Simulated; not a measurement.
# Gd2BaNiO5, revPBE: a self-consistent calculation at fixed positions

Program: an electronic-structure code (development build), plane waves with its own PAW datasets. The cell is a crystal's, with a point defect. It was generated, and needn't be a real material.

## Input

Lengths are in Å, energies in eV and positions fractional. Keys for the starting density, mixing and convergence are left out.

```yaml
crystal:
  lattice:
    - [-0.025302, 5.634514, 0.054662]
    - [3.870006, -0.016436, 0.052454]
    - [1.842826, 2.755202, -5.609405]
  atoms:
    - { symbol: Gd, position: [0.980733, 0.991874, 0.008826] }
    - { symbol: Gd, position: [0.72259, 0.178189, 0.590889] }
    - { symbol: Ba, position: [0.324341, 0.804807, 0.403031] }
    - { symbol: Ni, position: [0.513616, 0.532276, 0.007293] }
    - { symbol: O, position: [0.104857, 0.382814, 0.296158] }
    - { symbol: O, position: [0.613186, 0.363659, 0.309432] }
    - { symbol: O, position: [0.896032, 0.638569, 0.699742] }
    - { symbol: O, position: [0.420523, 0.629721, 0.707061] }
    - { symbol: O, position: [0.503265, 0.014554, 0.978407] }
kpoints:
  mp_grid: { grid: [4, 5, 3], shift: [0.0, 0.5, 0.0] }
magnetization:
  spin_polarized: false
scf:
  occupations: { method: fermi_dirac }
  lower_state_search: "off"
hamiltonian:
  pseudopotentials: { kind: paw }
  xc: revpbe
basis:
  ecutwfc: 420
```

## Result

- Free energy: -33313.5905 eV per cell, -3701.5101 eV per atom (its zero depends on the PAW datasets)
- Energy extrapolated to zero smearing: -33312.7914 eV per cell
- Valence electrons: 94
- k-points at the start of the run: 31
- Spin: not polarised

Electrons near each atom are the smooth valence density's integral over a sphere (radii in Å: Gd 1.40, Ba 1.40, Ni 1.38, O 0.95). The spheres may overlap, only waves up to 11 Å⁻¹ are summed, and the values aren't ionic charges.

| Atom | Electrons |
|---|---|
| Gd 1 | 15.66 |
| Gd 2 | 16.17 |
| Ba 3 | 7.85 |
| Ni 4 | 17.92 |
| O 5 | 5.64 |
| O 6 | 5.69 |
| O 7 | 5.63 |
| O 8 | 5.64 |
| O 9 | 5.74 |

Long-wave Fourier components of the smooth valence density, as its integral over the cell times exp(-iG·r), in electrons:

| h k l | d, Å | Re | Im |
|---|---|---|---|
| 0 0 1 | 5.661 | 11.3 | 3.24 |
| 1 0 0 | 5.083 | -13.1 | 12.4 |
| 1 0 1 | 5.005 | -14.0 | -5.70 |
| 0 1 0 | 3.692 | -3.99 | -2.96 |
| 0 1 1 | 3.630 | -4.15 | 11.6 |
| 1 -1 0 | 3.203 | 5.63 | 5.40 |
| 1 1 1 | 3.176 | 4.99 | -3.11 |
| 1 0 -1 | 3.164 | 3.98 | -2.91 |
| 1 0 2 | 3.108 | 4.51 | 4.09 |
| 0 0 2 | 2.830 | 18.4 | -6.72 |
| 2 0 1 | 2.817 | 22.5 | -1.59 |
| 1 1 0 | 2.810 | 28.2 | 1.90 |
| 1 -1 1 | 2.802 | 28.2 | -3.63 |
| 1 -1 -1 | 2.773 | 30.0 | 3.49 |

This state isn't known to be the ground state.
